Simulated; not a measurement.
# CaMgC2O6, a composed functional: a self-consistent calculation at fixed positions

Program: an electronic-structure code (development build), plane waves with its own PAW datasets. The cell is strained, with displaced atoms. It was generated, and needn't be a real material.

## Input

Lengths are in Å, energies in eV and positions fractional. Keys for the starting density, mixing and convergence are left out.

```yaml
crystal:
  lattice:
    - [4.739779, -0.008033, 0.007353]
    - [-2.376847, 4.133911, -0.009963]
    - [-2.364029, 1.372569, 5.272831]
  atoms:
    - { symbol: Ca, position: [0.993855, 0.994919, 0.999443] }
    - { symbol: Mg, position: [0.499622, 0.502253, 0.501726] }
    - { symbol: C, position: [0.240368, 0.754503, 0.72962] }
    - { symbol: C, position: [0.762154, 0.249066, 0.268588] }
    - { symbol: O, position: [0.490293, 0.718132, 0.733339] }
    - { symbol: O, position: [0.282499, 0.038386, 0.732861] }
    - { symbol: O, position: [0.965425, 0.508989, 0.729699] }
    - { symbol: O, position: [0.508018, 0.276051, 0.271115] }
    - { symbol: O, position: [0.722765, 0.962571, 0.267357] }
    - { symbol: O, position: [0.034956, 0.486194, 0.270036] }
kpoints:
  mp_grid: { grid: [5, 5, 4], shift: [0.0, 0.0, 0.5] }
magnetization:
  spin_polarized: false
scf:
  occupations: { method: fermi_dirac, width: 0.0807 }
  lower_state_search: "off"
hamiltonian:
  pseudopotentials: { kind: paw }
  xc: { exchange: { slater: 0.47, rpw86: 0.53 }, correlation: pbe }
basis:
  ecutwfc: 420
```

## Result

- Free energy: -7575.2367 eV per cell, -757.5237 eV per atom (its zero depends on the PAW datasets)
- Energy extrapolated to zero smearing: -7575.2367 eV per cell
- Valence electrons: 64
- k-points at the start of the run: 50
- Spin: not polarised

Electrons near each atom are the smooth valence density's integral over a sphere (radii in Å: Ca 1.40, Mg 1.40, C 1.06, O 0.95). The spheres may overlap, only waves up to 11 Å⁻¹ are summed, and the values aren't ionic charges.

| Atom | Electrons |
|---|---|
| Ca 1 | 8.57 |
| Mg 2 | 9.67 |
| C 3 | 6.27 |
| C 4 | 6.29 |
| O 5 | 6.01 |
| O 6 | 6.00 |
| O 7 | 6.05 |
| O 8 | 5.99 |
| O 9 | 5.99 |
| O 10 | 6.08 |

Long-wave Fourier components of the smooth valence density, as the integral over the cell of the density times exp(-iG·r), in electrons:

| h k l | d, Å | Re | Im |
|---|---|---|---|
| 0 0 1 | 5.279 | -5.38 | 0.13 |
| 0 1 0 | 3.999 | -3.03 | 0.11 |
| 1 -1 -1 | 3.980 | -2.79 | -0.02 |
| 1 0 0 | 3.975 | -2.87 | 0.22 |
| 1 -1 0 | 3.659 | 1.67 | 0.29 |
| 0 1 1 | 3.657 | 1.75 | 0.02 |
| 1 0 -1 | 3.643 | 1.42 | 0.55 |
| 0 1 -1 | 2.862 | 23.5 | 0.38 |
| 1 0 1 | 2.851 | 23.2 | -0.01 |
| 1 -1 -2 | 2.848 | 23.0 | 0.01 |
| 0 0 2 | 2.639 | -15.7 | 0.07 |
| 1 -1 1 | 2.515 | 1.97 | 0.08 |
| 0 1 2 | 2.510 | 2.03 | 0.55 |
| 1 0 -2 | 2.506 | 1.71 | 0.21 |

This state isn't known to be the ground state.
